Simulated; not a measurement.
# CoBr2, PBE: a self-consistent calculation at fixed positions

Program: an electronic-structure code (development build), plane waves with its own PAW datasets. The cell is a slab in vacuum. It was generated, and needn't be a real material.

## Input

Lengths are in Å, energies in eV and positions fractional. Keys for the starting density, mixing and convergence are left out.

```yaml
crystal:
  lattice:
    - [3.771519, 0.0, 0.0]
    - [1.739128, 6.732264, 0.0]
    - [0.0, 0.0, 17.28459775]
  atoms:
    - { symbol: Co, position: [0.779452, 0.898056, 0.4917673], spin: 3.0 }
    - { symbol: Br, position: [0.149123, 0.193279, 0.50327151], spin: 0.0 }
    - { symbol: Br, position: [0.405744, 0.670368, 0.5082327], spin: 0.0 }
kpoints:
  mp_grid: { grid: [5, 3, 1], shift: [0.5, 0.0, 0.0] }
magnetization:
  spin_polarized: true
scf:
  occupations: { method: fermi_dirac, width: 0.0582 }
hamiltonian:
  pseudopotentials: { kind: paw }
  xc: pbe
efield:
  axis: 3
  dipole_correction: true
basis:
  ecutwfc: 420
```

## Result

- Free energy: -10692.5579 eV per cell, -3564.1860 eV per atom (its zero depends on the PAW datasets)
- Energy extrapolated to zero smearing: -10692.5533 eV per cell
- Valence electrons: 31
- k-points at the start of the run: 8
- Spin: collinear
- Total spin moment of the cell: about 3.0 μB

Electrons near each atom are the smooth valence density's integral over a sphere (radii in Å: Co 1.39, Br 1.40). The spheres may overlap, only waves up to 11 Å⁻¹ are summed, and the values aren't ionic charges. The spin moments are the program's own, from other spheres that don't overlap.

| Atom | Electrons | Spin moment, μB |
|---|---|---|
| Co 1 | 15.93 | 2.44 |
| Br 2 | 5.98 | 0.17 |
| Br 3 | 6.08 | 0.14 |

Long-wave Fourier components of the smooth valence density, as the integral over the cell of the density times exp(-iG·r), in electrons:

| h k l | d, Å | Re | Im |
|---|---|---|---|
| 0 0 1 | 17.285 | -30.4 | -0.36 |
| 0 0 2 | 8.642 | 28.6 | 0.74 |
| 0 1 0 | 6.732 | 11.8 | 8.90 |
| 0 1 1 | 6.273 | -11.4 | -9.53 |
| 0 1 -1 | 6.273 | -12.0 | -8.10 |
| 0 0 3 | 5.761 | -26.0 | -1.17 |
| 0 1 2 | 5.311 | 10.7 | 9.94 |
| 0 1 -2 | 5.311 | 12.0 | 7.17 |
| 0 1 3 | 4.377 | -9.91 | -10.1 |
| 0 1 -3 | 4.377 | -11.8 | -6.20 |
| 0 0 4 | 4.321 | 23.0 | 1.65 |
| 1 0 0 | 3.652 | 1.55 | 7.94 |
| 0 1 4 | 3.636 | 8.99 | 10.1 |
| 0 1 -4 | 3.636 | 11.5 | 5.23 |

This state isn't known to be the ground state.
